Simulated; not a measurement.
# Bi4O8Hg, r2SCAN: a self-consistent calculation at fixed positions

Program: an electronic-structure code (development build), plane waves with its own PAW datasets. The cell is a crystal's, with a point defect. It was generated, and needn't be a real material.

## Input

Lengths are in Å, energies in eV and positions fractional. Keys for the starting density, mixing and convergence are left out.

```yaml
crystal:
  lattice:
    - [12.323428, -0.164098, 0.221001]
    - [-0.048105, 3.623281, -0.041708]
    - [-1.21011, -0.070376, 7.650361]
  atoms:
    - { symbol: Bi, position: [0.094398, 0.24825, 0.392318] }
    - { symbol: Bi, position: [0.902815, 0.744579, 0.60673] }
    - { symbol: Bi, position: [0.603939, 0.251746, 0.651333] }
    - { symbol: Bi, position: [0.396712, 0.776554, 0.349003] }
    - { symbol: O, position: [0.521329, 0.244029, 0.367703] }
    - { symbol: O, position: [0.478559, 0.762081, 0.644337] }
    - { symbol: O, position: [0.91637, 0.25692, 0.790301] }
    - { symbol: O, position: [0.087224, 0.759446, 0.202613] }
    - { symbol: O, position: [0.914084, 0.247969, 0.416631] }
    - { symbol: O, position: [0.085945, 0.748934, 0.58901] }
    - { symbol: O, position: [0.277238, 0.237603, 0.452374] }
    - { symbol: O, position: [0.71939, 0.740163, 0.552663] }
    - { symbol: Hg, position: [0.368705, 0.229138, 0.901296] }
kpoints:
  mp_grid: { grid: [2, 5, 3], shift: [0.0, 0.0, 0.0] }
magnetization:
  spin_polarized: false
scf:
  occupations: { method: cold, width: 0.1276 }
  lower_state_search: "off"
hamiltonian:
  pseudopotentials: { kind: paw }
  xc: r2scan
basis:
  ecutwfc: 500
```

## Result

- Free energy: -68007.5749 eV per cell, -5231.3519 eV per atom (its zero depends on the PAW datasets)
- Energy extrapolated to zero smearing: -68007.5732 eV per cell
- Valence electrons: 128
- k-points at the start of the run: 16
- Spin: not polarised

Electrons near each atom are the smooth valence density's integral over a sphere (radii in Å: Bi 1.40, O 0.95, Hg 1.40). The spheres may overlap, only waves up to 11 Å⁻¹ are summed, and the values aren't ionic charges.

| Atom | Electrons |
|---|---|
| Bi 1 | 12.55 |
| Bi 2 | 12.57 |
| Bi 3 | 12.54 |
| Bi 4 | 12.51 |
| O 5 | 5.57 |
| O 6 | 5.56 |
| O 7 | 5.45 |
| O 8 | 5.43 |
| O 9 | 5.54 |
| O 10 | 5.52 |
| O 11 | 5.51 |
| O 12 | 5.52 |
| Hg 13 | 18.44 |

Long-wave Fourier components of the smooth valence density, as its integral over the cell times exp(-iG·r), in electrons:

| h k l | d, Å | Re | Im |
|---|---|---|---|
| 1 0 0 | 12.203 | -5.84 | -14.1 |
| 0 0 1 | 7.669 | -46.0 | 11.3 |
| 1 0 -1 | 6.942 | 7.88 | -3.90 |
| 1 0 1 | 6.122 | -28.4 | -18.0 |
| 2 0 0 | 6.101 | 24.9 | 17.4 |
| 2 0 -1 | 5.135 | -0.54 | 14.0 |
| 2 0 1 | 4.481 | -20.3 | 12.3 |
| 3 0 0 | 4.067 | 9.77 | -9.48 |
| 0 0 2 | 3.835 | 5.31 | 13.3 |
| 3 0 -1 | 3.820 | 29.5 | -14.7 |
| 1 0 -2 | 3.813 | -26.9 | 6.25 |
| 0 1 0 | 3.622 | 3.81 | -14.4 |
| 1 0 2 | 3.521 | 29.4 | -12.8 |
| 1 -1 0 | 3.500 | 4.70 | -12.7 |

This state isn't known to be the ground state.
